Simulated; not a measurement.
# Lu2Br2S2, r2SCAN: a self-consistent calculation at fixed positions

Program: an electronic-structure code (development build), plane waves with its own PAW datasets. The cell is a known structure type with other elements put in, at an estimated volume. It was generated, and needn't be a real material.

## Input

Lengths are in Å, energies in eV and positions fractional. Keys for the starting density, mixing and convergence are left out.

```yaml
crystal:
  lattice:
    - [4.016886, 0.0, 0.0]
    - [0.0, 4.016886, 0.0]
    - [0.0, 0.0, 8.913847]
  atoms:
    - { symbol: Lu, position: [0.75, 0.75, 0.36724] }
    - { symbol: Lu, position: [0.25, 0.25, 0.63276] }
    - { symbol: Br, position: [0.25, 0.25, 0.1718] }
    - { symbol: Br, position: [0.75, 0.75, 0.8282] }
    - { symbol: S, position: [0.75, 0.25, 0.5] }
    - { symbol: S, position: [0.25, 0.75, 0.5] }
kpoints:
  mp_grid: { grid: [5, 5, 2], shift: [0.0, 0.0, 0.5] }
magnetization:
  spin_polarized: false
scf:
  occupations: { method: fermi_dirac, width: 0.0782 }
  lower_state_search: "off"
hamiltonian:
  pseudopotentials: { kind: paw }
  xc: r2scan
basis:
  ecutwfc: 500
```

## Result

- Free energy: -36892.4777 eV per cell, -6148.7463 eV per atom (its zero depends on the PAW datasets)
- Energy extrapolated to zero smearing: -36892.4777 eV per cell
- Valence electrons: 76
- k-points at the start of the run: 6
- Spin: not polarised

Electrons near each atom are the smooth valence density's integral over a sphere (radii in Å: Lu 1.40, Br 1.40, S 1.32). The spheres may overlap, only waves up to 11 Å⁻¹ are summed, and the values aren't ionic charges.

| Atom | Electrons |
|---|---|
| Lu 1 | 23.43 |
| Lu 2 | 23.43 |
| Br 3 | 6.06 |
| Br 4 | 6.06 |
| S 5 | 6.10 |
| S 6 | 6.10 |

Long-wave Fourier components of the smooth valence density, as the integral over the cell of the density times exp(-iG·r), in electrons:

| h k l | d, Å | Re | Im |
|---|---|---|---|
| 0 0 1 | 8.914 | -36.7 | 0.00 |
| 0 0 2 | 4.457 | -0.48 | 0.00 |
| 0 1 1 | 3.662 | 21.1 | 0.00 |
| 0 1 -1 | 3.662 | -21.1 | 0.00 |
| 1 0 1 | 3.662 | 21.1 | 0.00 |
| 1 0 -1 | 3.662 | -21.1 | 0.00 |
| 0 1 2 | 2.984 | -39.0 | 0.00 |
| 0 1 -2 | 2.984 | 39.0 | 0.00 |
| 1 0 2 | 2.984 | -39.0 | 0.00 |
| 1 0 -2 | 2.984 | 39.0 | 0.00 |
| 0 0 3 | 2.971 | 16.6 | 0.00 |
| 1 1 0 | 2.840 | -33.3 | 0.00 |
| 1 -1 0 | 2.840 | 33.3 | 0.00 |
| 1 1 1 | 2.706 | 15.0 | 0.00 |

This state isn't known to be the ground state.
